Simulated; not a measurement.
# TlMnF4, r2SCAN0: a self-consistent calculation at fixed positions

Program: an electronic-structure code (development build), plane waves with its own PAW datasets. The cell is a known structure type with other elements put in, at an estimated volume. It was generated, and needn't be a real material.

## Input

Lengths are in Å, energies in eV and positions fractional. Keys for the starting density, mixing and convergence are left out.

```yaml
crystal:
  lattice:
    - [3.65238317, 0.0, 0.0]
    - [0.0, 3.65238317, 0.0]
    - [0.0, 0.0, 6.43005381]
  atoms:
    - { symbol: Tl, position: [0.0, 0.0, 0.0], spin: 0.0 }
    - { symbol: Mn, position: [0.5, 0.5, 0.5], spin: 3.15 }
    - { symbol: F, position: [0.5, 0.0, 0.5], spin: 0.0 }
    - { symbol: F, position: [0.0, 0.5, 0.5], spin: 0.0 }
    - { symbol: F, position: [0.5, 0.5, 0.21], spin: 0.0 }
    - { symbol: F, position: [0.5, 0.5, 0.79], spin: 0.0 }
  symmetry: { detect: false, time_reversal: true }
kpoints:
  mp_grid: { grid: [3, 3, 2], shift: [0, 0, 0] }
magnetization:
  spin_polarized: true
scf:
  occupations: { method: fermi_dirac, width: 0.0126 }
hamiltonian:
  pseudopotentials: { kind: paw }
  xc: r2scan0
basis:
  ecutwfc: 500
```

## Result

The hybrid ran on the mesh above. Its free energy and density were then corrected to a 5×5×3 mesh, by adding the change that an r2SCAN run showed between the two meshes.

- Free energy: -18598.9612 eV per cell, -3099.8269 eV per atom (its zero depends on the PAW datasets)
- Valence electrons: 56
- k-points at the start of the run: 10
- Spin: collinear
- Total spin moment of the cell: about 4.0 μB

Electrons near each atom are the smooth valence density's integral over a sphere (radii in Å: Tl 1.40, Mn 1.40, F 0.96). The spheres may overlap, only waves up to 11 Å⁻¹ are summed, and the values aren't ionic charges. The spin moments are the program's own, from other spheres that don't overlap.

| Atom | Electrons | Spin moment, μB |
|---|---|---|
| Tl 1 | 11.10 | 0.00 |
| Mn 2 | 16.07 | 3.34 |
| F 3 | 6.87 | 0.01 |
| F 4 | 6.87 | 0.01 |
| F 5 | 6.78 | 0.04 |
| F 6 | 6.78 | 0.04 |

Long-wave Fourier components of the smooth valence density, as the integral over the cell of the density times exp(-iG·r), in electrons:

| h k l | d, Å | Re | Im |
|---|---|---|---|
| 0 0 1 | 6.430 | -12.4 | 0.00 |
| 0 1 0 | 3.652 | -15.0 | 0.00 |
| 1 0 0 | 3.652 | -15.0 | 0.00 |
| 0 0 2 | 3.215 | 19.3 | 0.00 |
| 0 1 1 | 3.176 | 15.0 | 0.00 |
| 0 1 -1 | 3.176 | 15.0 | 0.00 |
| 1 0 1 | 3.176 | 15.0 | 0.00 |
| 1 0 -1 | 3.176 | 15.0 | 0.00 |
| 1 1 0 | 2.583 | 15.1 | 0.00 |
| 1 -1 0 | 2.583 | 15.1 | 0.00 |
| 0 1 2 | 2.413 | 5.00 | 0.00 |
| 0 1 -2 | 2.413 | 5.00 | 0.00 |
| 1 0 2 | 2.413 | 5.00 | 0.00 |
| 1 0 -2 | 2.413 | 5.00 | 0.00 |

A later search on this cell and these settings reached a state 30 meV per atom lower, so the state above isn't the ground state. The atoms' spin moments are those before the correction to the finer mesh.
